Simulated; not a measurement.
# ReBa2O6Ca, r2SCAN: a self-consistent calculation at fixed positions

Program: an electronic-structure code (development build), plane waves with its own PAW datasets. The cell is strained, with displaced atoms. It was generated, and needn't be a real material. It carries a charge of -2 e.

## Input

Lengths are in Å, energies in eV and positions fractional. Keys for the starting density, mixing and convergence are left out.

```yaml
crystal:
  lattice:
    - [0.005771, 5.941114, 0.147767]
    - [5.743832, 0.005771, -0.077961]
    - [2.93017, 2.868496, -4.234153]
  atoms:
    - { symbol: Re, position: [0.058041, 0.04045, 0.967073] }
    - { symbol: Ba, position: [0.721602, 0.280606, 0.508448] }
    - { symbol: Ba, position: [0.279061, 0.795319, 0.463423] }
    - { symbol: O, position: [0.261174, 0.149308, 0.040544] }
    - { symbol: O, position: [0.227534, 0.723112, 0.987855] }
    - { symbol: O, position: [0.69435, 0.69882, 0.090694] }
    - { symbol: O, position: [0.754981, 0.282597, 0.998324] }
    - { symbol: O, position: [0.218031, 0.179471, 0.569351] }
    - { symbol: O, position: [0.760813, 0.74733, 0.481299] }
    - { symbol: Ca, position: [0.515913, 0.481642, 0.003379] }
kpoints:
  mp_grid: { grid: [4, 4, 4], shift: [0.5, 0.0, 0.5] }
magnetization:
  spin_polarized: false
scf:
  occupations: { method: fermi_dirac }
  lower_state_search: "off"
hamiltonian:
  pseudopotentials: { kind: paw }
  xc: r2scan
total_charge: -2
basis:
  ecutwfc: 500
```

## Result

- Free energy: -28025.2121 eV per cell, -2802.5212 eV per atom (its zero depends on the PAW datasets)
- Energy extrapolated to zero smearing: -28025.1350 eV per cell
- Valence electrons: 83
- k-points at the start of the run: 32
- Spin: not polarised

Electrons near each atom are the smooth valence density's integral over a sphere (radii in Å: Re 1.40, Ba 1.40, O 0.95, Ca 1.40). The spheres may overlap, only waves up to 11 Å⁻¹ are summed, and the values aren't ionic charges.

| Atom | Electrons |
|---|---|
| Re 1 | 15.09 |
| Ba 2 | 7.52 |
| Ba 3 | 7.57 |
| O 4 | 6.07 |
| O 5 | 5.75 |
| O 6 | 5.74 |
| O 7 | 5.80 |
| O 8 | 5.94 |
| O 9 | 5.72 |
| Ca 10 | 9.67 |

Long-wave Fourier components of the smooth valence density, as the integral over the cell of the density times exp(-iG·r), in electrons:

| h k l | d, Å | Re | Im |
|---|---|---|---|
| 1 0 0 | 4.989 | 0.90 | -3.31 |
| 0 1 1 | 4.823 | 6.63 | -1.24 |
| 1 0 1 | 4.763 | 6.50 | -0.59 |
| 0 1 0 | 4.705 | 5.52 | -2.19 |
| 0 0 1 | 4.264 | 17.1 | -1.09 |
| 1 1 1 | 4.133 | 16.5 | -2.56 |
| 1 -1 0 | 4.121 | 16.1 | -10.8 |
| 1 -1 -1 | 3.046 | 10.0 | -2.25 |
| 1 1 0 | 2.991 | 11.9 | -13.7 |
| 2 0 1 | 2.968 | 10.8 | -5.23 |
| 1 1 2 | 2.945 | 11.3 | 0.82 |
| 1 -1 1 | 2.887 | 8.77 | -2.84 |
| 0 2 1 | 2.871 | 12.0 | -5.15 |
| 1 0 -1 | 2.615 | -2.91 | -5.93 |

This state isn't known to be the ground state.
